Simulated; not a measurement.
# Rb2Br6Mn2, r2SCAN: a self-consistent calculation at fixed positions

Program: an electronic-structure code (development build), plane waves with its own PAW datasets. The cell is a slab in vacuum. It was generated, and needn't be a real material.

## Input

Lengths are in Å, energies in eV and positions fractional. Keys for the starting density, mixing and convergence are left out.

```yaml
crystal:
  lattice:
    - [7.408137, 0.0, 0.0]
    - [-0.334843, -6.362375, 0.0]
    - [0.0, 0.0, 22.44302395]
  atoms:
    - { symbol: Rb, position: [0.378357, 0.66693, 0.3854078] }
    - { symbol: Rb, position: [0.861279, 0.251482, 0.47849253] }
    - { symbol: Br, position: [0.684908, 0.228743, 0.62126316] }
    - { symbol: Br, position: [0.876922, 0.781529, 0.37873684] }
    - { symbol: Br, position: [0.21816, 0.261529, 0.61122598] }
    - { symbol: Br, position: [0.153955, 0.733206, 0.52909786] }
    - { symbol: Br, position: [0.426973, 0.262792, 0.48688691] }
    - { symbol: Br, position: [0.701711, 0.744663, 0.52605542] }
    - { symbol: Mn, position: [0.373018, 0.983275, 0.58326818] }
    - { symbol: Mn, position: [0.40895, 0.514497, 0.57497627] }
kpoints:
  mp_grid: { grid: [3, 3, 1], shift: [0.5, 0.5, 0.0] }
magnetization:
  spin_polarized: false
scf:
  occupations: { method: gaussian, width: 0.0106 }
  lower_state_search: "off"
hamiltonian:
  pseudopotentials: { kind: paw }
  xc: r2scan
efield:
  axis: 3
  dipole_correction: true
  amplitude: -0.034
basis:
  ecutwfc: 500
```

## Result

- Free energy: -31125.5833 eV per cell, -3112.5583 eV per atom (its zero depends on the PAW datasets)
- Energy extrapolated to zero smearing: -31125.5833 eV per cell
- Valence electrons: 90
- k-points at the start of the run: 5
- Spin: not polarised

Electrons near each atom are the smooth valence density's integral over a sphere (radii in Å: Rb 1.40, Br 1.40, Mn 1.40). The spheres may overlap, only waves up to 11 Å⁻¹ are summed, and the values aren't ionic charges.

| Atom | Electrons |
|---|---|
| Rb 1 | 7.43 |
| Rb 2 | 7.45 |
| Br 3 | 6.02 |
| Br 4 | 6.05 |
| Br 5 | 6.31 |
| Br 6 | 6.09 |
| Br 7 | 6.12 |
| Br 8 | 6.03 |
| Mn 9 | 14.13 |
| Mn 10 | 14.21 |

Long-wave Fourier components of the smooth valence density, as its integral over the cell times exp(-iG·r), in electrons:

| h k l | d, Å | Re | Im |
|---|---|---|---|
| 0 0 1 | 22.443 | -77.2 | 13.5 |
| 0 0 2 | 11.222 | 45.6 | -23.6 |
| 0 0 3 | 7.481 | -10.5 | 28.0 |
| 1 0 0 | 7.398 | -22.3 | -14.2 |
| 1 0 1 | 7.026 | 27.6 | 1.83 |
| 1 0 -1 | 7.026 | 11.0 | 22.8 |
| 0 1 0 | 6.362 | -3.37 | 1.84 |
| 1 0 2 | 6.176 | -25.7 | 10.6 |
| 1 0 -2 | 6.176 | 3.41 | -24.3 |
| 0 1 1 | 6.121 | 14.3 | 1.00 |
| 0 1 -1 | 6.121 | -7.88 | -3.46 |
| 0 0 4 | 5.611 | -13.8 | -25.8 |
| 0 1 2 | 5.535 | -16.5 | -3.46 |
| 0 1 -2 | 5.535 | 10.8 | 2.71 |

This state isn't known to be the ground state.
